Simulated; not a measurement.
# Li4Tl2Mg2, r2SCAN: a self-consistent calculation at fixed positions

Program: an electronic-structure code (development build), plane waves with its own PAW datasets. The cell is a known structure type with other elements put in, at an estimated volume, with no exact symmetry. It was generated, and needn't be a real material.

## Input

Lengths are in Å, energies in eV and positions fractional. Keys for the starting density, mixing and convergence are left out.

```yaml
crystal:
  lattice:
    - [-3.40170857, 6.95126307, 3.26607119]
    - [3.43724504, -0.06446027, 3.43053018]
    - [3.35651297, 3.44489833, 0.0162718]
  atoms:
    - { symbol: Li, position: [0.121255, 0.380049, 0.252727] }
    - { symbol: Li, position: [0.615814, 0.86123, 0.248989] }
    - { symbol: Li, position: [0.390646, 0.152112, 0.724502] }
    - { symbol: Li, position: [0.876004, 0.611395, 0.755137] }
    - { symbol: Tl, position: [0.236079, 0.751251, 0.51624] }
    - { symbol: Tl, position: [0.742868, 0.241695, 0.506826] }
    - { symbol: Mg, position: [0.004044, 0.02838, 0.973967] }
    - { symbol: Mg, position: [0.493409, 0.488994, 0.019581] }
kpoints:
  mp_grid: { grid: [3, 4, 5], shift: [0.5, 0.0, 0.5] }
magnetization:
  spin_polarized: false
scf:
  occupations: { method: fermi_dirac, width: 0.0255 }
  lower_state_search: "off"
hamiltonian:
  pseudopotentials: { kind: paw }
  xc: r2scan
basis:
  ecutwfc: 500
```

## Result

- Free energy: -27592.0991 eV per cell, -3449.0124 eV per atom (its zero depends on the PAW datasets)
- Energy extrapolated to zero smearing: -27592.0964 eV per cell
- Valence electrons: 58
- k-points at the start of the run: 31
- Spin: not polarised

Electrons near each atom are the smooth valence density's integral over a sphere (radii in Å: Li 1.40, Tl 1.40, Mg 1.40). The spheres may overlap, only waves up to 11 Å⁻¹ are summed, and the values aren't ionic charges.

| Atom | Electrons |
|---|---|
| Li 1 | 2.68 |
| Li 2 | 2.66 |
| Li 3 | 2.69 |
| Li 4 | 2.67 |
| Tl 5 | 11.34 |
| Tl 6 | 11.34 |
| Mg 7 | 8.78 |
| Mg 8 | 8.79 |

Long-wave Fourier components of the smooth valence density, as its integral over the cell times exp(-iG·r), in electrons:

| h k l | d, Å | Re | Im |
|---|---|---|---|
| 1 0 0 | 7.804 | 0.27 | -0.47 |
| 1 0 1 | 4.160 | 0.16 | 2.01 |
| 0 1 0 | 4.148 | -0.17 | -2.17 |
| 0 1 1 | 4.099 | -0.76 | 0.49 |
| 1 -1 0 | 4.030 | -2.32 | 0.21 |
| 1 1 1 | 3.932 | -2.37 | -0.71 |
| 0 0 1 | 3.904 | -2.34 | 1.56 |
| 2 0 0 | 3.902 | -0.94 | -2.09 |
| 2 0 1 | 3.475 | 22.9 | 1.36 |
| 1 -1 -1 | 3.386 | 22.4 | 2.66 |
| 1 1 0 | 3.380 | 22.4 | 0.79 |
| 2 -1 0 | 3.197 | -1.31 | 0.68 |
| 2 1 1 | 3.120 | 0.90 | -0.60 |
| 1 0 -1 | 3.068 | -0.32 | -2.29 |

This state isn't known to be the ground state.
